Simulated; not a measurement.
# Cr2Ce2Cl4O2, PBE: a self-consistent calculation at fixed positions

Program: an electronic-structure code (development build), plane waves with its own PAW datasets. The cell is a known structure type with other elements put in, then strained and with its atoms displaced. It was generated, and needn't be a real material.

## Input

Lengths are in Å, energies in eV and positions fractional. Keys for the starting density, mixing and convergence are left out.

```yaml
crystal:
  lattice:
    - [-0.125117, -0.048164, 3.90961]
    - [0.107343, -8.172948, 0.103088]
    - [5.881067, -0.094573, 1.76022]
  atoms:
    - { symbol: Cr, position: [0.518321, 0.493976, 0.004895] }
    - { symbol: Cr, position: [0.969785, 0.014137, 0.001223] }
    - { symbol: Ce, position: [0.258767, 0.786496, 0.476877] }
    - { symbol: Ce, position: [0.723791, 0.195086, 0.533074] }
    - { symbol: Cl, position: [0.567621, 0.80249, 0.909259] }
    - { symbol: Cl, position: [0.476445, 0.194913, 0.059924] }
    - { symbol: O, position: [0.891917, 0.936556, 0.335965] }
    - { symbol: O, position: [0.099746, 0.064504, 0.684713] }
    - { symbol: Cl, position: [0.863136, 0.539356, 0.281973] }
    - { symbol: Cl, position: [0.128223, 0.460864, 0.755826] }
kpoints:
  mp_grid: { grid: [5, 3, 3], shift: [0.5, 0.0, 0.0] }
magnetization:
  spin_polarized: false
scf:
  occupations: { method: fermi_dirac }
  lower_state_search: "off"
hamiltonian:
  pseudopotentials: { kind: paw }
  xc: pbe
basis:
  ecutwfc: 420
```

## Result

- Free energy: -25368.0616 eV per cell, -2536.8062 eV per atom (its zero depends on the PAW datasets)
- Energy extrapolated to zero smearing: -25367.6566 eV per cell
- Valence electrons: 92
- k-points at the start of the run: 23
- Spin: not polarised

Electrons near each atom are the smooth valence density's integral over a sphere (radii in Å: Cr 1.40, Ce 1.40, Cl 1.28, O 0.95). The spheres may overlap, only waves up to 11 Å⁻¹ are summed, and the values aren't ionic charges.

| Atom | Electrons |
|---|---|
| Cr 1 | 13.19 |
| Cr 2 | 13.50 |
| Ce 3 | 9.35 |
| Ce 4 | 9.38 |
| Cl 5 | 6.25 |
| Cl 6 | 6.31 |
| O 7 | 5.67 |
| O 8 | 5.71 |
| Cl 9 | 6.27 |
| Cl 10 | 6.28 |

Long-wave Fourier components of the smooth valence density, as its integral over the cell times exp(-iG·r), in electrons:

| h k l | d, Å | Re | Im |
|---|---|---|---|
| 0 1 0 | 8.169 | 8.32 | -1.32 |
| 0 0 1 | 5.933 | 11.4 | 1.54 |
| 0 1 1 | 4.861 | -0.65 | -1.82 |
| 0 1 -1 | 4.742 | -9.48 | -3.77 |
| 0 2 0 | 4.085 | 18.7 | -2.65 |
| 1 0 0 | 3.781 | 4.08 | 4.82 |
| 1 0 1 | 3.637 | -1.76 | 3.16 |
| 1 1 0 | 3.454 | 23.9 | 2.00 |
| 1 -1 0 | 3.409 | 14.0 | 1.55 |
| 0 2 1 | 3.406 | 21.0 | -1.14 |
| 1 1 1 | 3.364 | 9.58 | -0.87 |
| 0 2 -1 | 3.324 | 18.3 | 0.62 |
| 1 -1 1 | 3.284 | 16.6 | 1.39 |
| 0 0 2 | 2.966 | 19.4 | 1.80 |

This state isn't known to be the ground state.
